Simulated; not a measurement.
# YIr2Si2, a composed functional: a self-consistent calculation at fixed positions

Program: an electronic-structure code (development build), plane waves with its own PAW datasets. The cell is strained, with displaced atoms. It was generated, and needn't be a real material.

## Input

Lengths are in Å, energies in eV and positions fractional. Keys for the starting density, mixing and convergence are left out.

```yaml
crystal:
  lattice:
    - [-0.08949, 4.053725, -0.038401]
    - [4.032149, -0.08949, -0.021027]
    - [1.997042, 2.029075, -4.99793]
  atoms:
    - { symbol: "Y", position: [0.016628, 0.00749, 0.024321] }
    - { symbol: Ir, position: [0.723734, 0.282123, 0.520533] }
    - { symbol: Ir, position: [0.250136, 0.769236, 0.473383] }
    - { symbol: Si, position: [0.292641, 0.395192, 0.216162] }
    - { symbol: Si, position: [0.591357, 0.621526, 0.72975] }
kpoints:
  mp_grid: { grid: [3, 3, 3], shift: [0, 0, 0] }
magnetization:
  spin_polarized: false
scf:
  occupations: { method: fermi_dirac }
hamiltonian:
  pseudopotentials: { kind: paw }
  xc:
    exchange: pbe
    correlation: pbe
    exx: [{ coeff: 0.395, omega: 1.118 }, { coeff: 0.132 }]
basis:
  ecutwfc: 420
```

## Result

The hybrid ran on the mesh above. Its free energy and density were then corrected to a 5×5×4 mesh, by adding the change that a PBE run showed between the two meshes.

- Free energy: -29001.7301 eV per cell, -5800.3460 eV per atom (its zero depends on the PAW datasets)
- Valence electrons: 53
- k-points at the start of the run: 14
- Spin: not polarised

Electrons near each atom are the smooth valence density's integral over a sphere (radii in Å: Y 1.40, Ir 1.40, Si 1.40). The spheres may overlap, only waves up to 11 Å⁻¹ are summed, and the values aren't ionic charges.

| Atom | Electrons |
|---|---|
| Y 1 | 8.98 |
| Ir 2 | 16.51 |
| Ir 3 | 16.35 |
| Si 4 | 4.12 |
| Si 5 | 4.54 |

Long-wave Fourier components of the smooth valence density, as its integral over the cell times exp(-iG·r), in electrons:

| h k l | d, Å | Re | Im |
|---|---|---|---|
| 0 0 1 | 4.967 | -19.3 | -1.71 |
| 1 0 1 | 3.776 | 2.24 | -3.43 |
| 0 1 1 | 3.748 | 8.54 | -2.25 |
| 1 0 0 | 3.725 | 2.58 | -1.62 |
| 0 1 0 | 3.719 | 2.90 | -0.05 |
| 1 -1 0 | 2.922 | -12.0 | -4.17 |
| 1 1 1 | 2.795 | -12.4 | 0.61 |
| 1 0 2 | 2.588 | 8.02 | -0.88 |
| 0 1 2 | 2.572 | -0.70 | -0.53 |
| 0 1 -1 | 2.545 | 3.14 | 0.64 |
| 1 0 -1 | 2.540 | 8.88 | 0.60 |
| 1 -1 1 | 2.525 | 20.1 | 3.60 |
| 1 -1 -1 | 2.512 | 19.1 | 3.82 |
| 0 0 2 | 2.484 | 18.0 | -1.03 |

This state isn't known to be the ground state.
